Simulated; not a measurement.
# Nb2S2C, a composed functional: a self-consistent calculation at fixed positions

Program: an electronic-structure code (development build), plane waves with its own PAW datasets. The cell matches entry 1532142 of the Crystallography Open Database, at 1.001 times its volume per atom.

## Input

Lengths are in Å, energies in eV and positions fractional. Keys for the starting density, mixing and convergence are left out.

```yaml
crystal:
  lattice:
    - [3.26995571, 0.0, 0.0]
    - [-1.63497785, 2.83186767, 0.0]
    - [0.0, 0.0, 8.54949876]
  atoms:
    - { symbol: Nb, position: [0.3333, 0.6667, 0.141] }
    - { symbol: Nb, position: [0.6667, 0.3333, 0.859] }
    - { symbol: S, position: [0.3333, 0.6667, 0.667] }
    - { symbol: S, position: [0.6667, 0.3333, 0.333] }
    - { symbol: C, position: [0.0, 0.0, 0.0] }
kpoints:
  mp_grid: { grid: [6, 6, 2], shift: [0.0, 0.0, 0.0] }
magnetization:
  spin_polarized: false
scf:
  occupations: { method: gaussian, width: 0.0144 }
  lower_state_search: "off"
hamiltonian:
  pseudopotentials: { kind: paw }
  xc:
    exchange: { pbe: { weight: 1.0, kappa: 0.818, mu: 0.1437 } }
    correlation: pbesol
basis:
  ecutwfc: 420
```

## Result

- Free energy: -11050.4013 eV per cell, -2210.0803 eV per atom (its zero depends on the PAW datasets)
- Energy extrapolated to zero smearing: -11050.4011 eV per cell
- Valence electrons: 42
- k-points at the start of the run: 26
- Spin: not polarised

Electrons near each atom are the smooth valence density's integral over a sphere (radii in Å: Nb 1.40, S 1.32, C 1.06). The spheres may overlap, only waves up to 11 Å⁻¹ are summed, and the values aren't ionic charges.

| Atom | Electrons |
|---|---|
| Nb 1 | 11.58 |
| Nb 2 | 11.58 |
| S 3 | 5.38 |
| S 4 | 5.38 |
| C 5 | 3.95 |

Long-wave Fourier components of the smooth valence density, as its integral over the cell times exp(-iG·r), in electrons:

| h k l | d, Å | Re | Im |
|---|---|---|---|
| 0 0 1 | 8.550 | 13.3 | 0.00 |
| 0 0 2 | 4.275 | -4.53 | 0.00 |
| 0 0 3 | 2.850 | -4.23 | 0.00 |
| 0 1 0 | 2.832 | -6.44 | 0.00 |
| 1 0 0 | 2.832 | -6.44 | 0.00 |
| 1 -1 0 | 2.832 | -6.45 | 0.00 |
| 1 0 1 | 2.688 | -5.36 | 0.00 |
| 1 0 -1 | 2.688 | 4.12 | 0.00 |
| 0 1 1 | 2.688 | 4.12 | 0.00 |
| 0 1 -1 | 2.688 | -5.36 | 0.00 |
| 1 -1 1 | 2.688 | 4.12 | 0.00 |
| 1 -1 -1 | 2.688 | -5.36 | 0.00 |
| 0 1 2 | 2.361 | 14.0 | 0.00 |
| 0 1 -2 | 2.361 | -7.09 | 0.00 |

This state isn't known to be the ground state.
